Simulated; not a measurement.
# GeF2, a composed functional: a self-consistent calculation at fixed positions

Program: an electronic-structure code (development build), plane waves with its own PAW datasets. The system is an isolated atom, molecule or cluster in a periodic box.

## Input

Lengths are in Å, energies in eV and positions fractional. Keys for the starting density, mixing and convergence are left out.

```yaml
crystal:
  lattice:
    - [9.723446, 0.0, 0.0]
    - [0.0, 8.293886, 0.0]
    - [0.0, 0.0, 9.812827]
  atoms:
    - { symbol: Ge, position: [0.502426253, 0.500292003, 0.500551459] }
    - { symbol: F, position: [0.613163101, 0.453513311, 0.616686641] }
    - { symbol: F, position: [0.386836899, 0.546486689, 0.383313359] }
kpoints:
  mp_grid: { grid: [1, 1, 1], shift: [0, 0, 0] }
magnetization:
  spin_polarized: false
scf:
  occupations: { method: fermi_dirac, width: 0.0103 }
hamiltonian:
  pseudopotentials: { kind: paw }
  xc: { exchange: pbesol, correlation: pbesol, exx: { coeff: 0.208 } }
basis:
  ecutwfc: 420
```

## Result

- Free energy: -5865.5094 eV per cell, -1955.1698 eV per atom (its zero depends on the PAW datasets)
- Valence electrons: 28
- k-points at the start of the run: 1
- Spin: not polarised

Electrons near each atom are the smooth valence density's integral over a sphere (radii in Å: Ge 1.40, F 0.96). The spheres may overlap, only waves up to 11 Å⁻¹ are summed, and the values aren't ionic charges.

| Atom | Electrons |
|---|---|
| Ge 1 | 14.60 |
| F 2 | 6.84 |
| F 3 | 6.81 |

Long-wave Fourier components of the smooth valence density, as its integral over the cell times exp(-iG·r), in electrons:

| h k l | d, Å | Re | Im |
|---|---|---|---|
| 0 0 1 | 9.813 | -23.4 | 0.02 |
| 1 0 0 | 9.723 | -23.6 | 0.19 |
| 0 1 0 | 8.294 | -26.1 | 0.03 |
| 1 0 1 | 6.907 | 14.0 | -0.21 |
| 1 0 -1 | 6.907 | 26.2 | -0.15 |
| 0 1 1 | 6.334 | 24.5 | -0.06 |
| 0 1 -1 | 6.334 | 19.2 | -0.01 |
| 1 1 0 | 6.310 | 24.6 | -0.21 |
| 1 -1 0 | 6.310 | 19.5 | -0.15 |
| 1 1 1 | 5.308 | -17.1 | 0.23 |
| 1 1 -1 | 5.308 | -24.4 | 0.18 |
| 1 -1 1 | 5.308 | -9.50 | 0.17 |
| 1 -1 -1 | 5.308 | -24.6 | 0.12 |
| 0 0 2 | 4.906 | 12.9 | -0.05 |

This state isn't known to be the ground state.
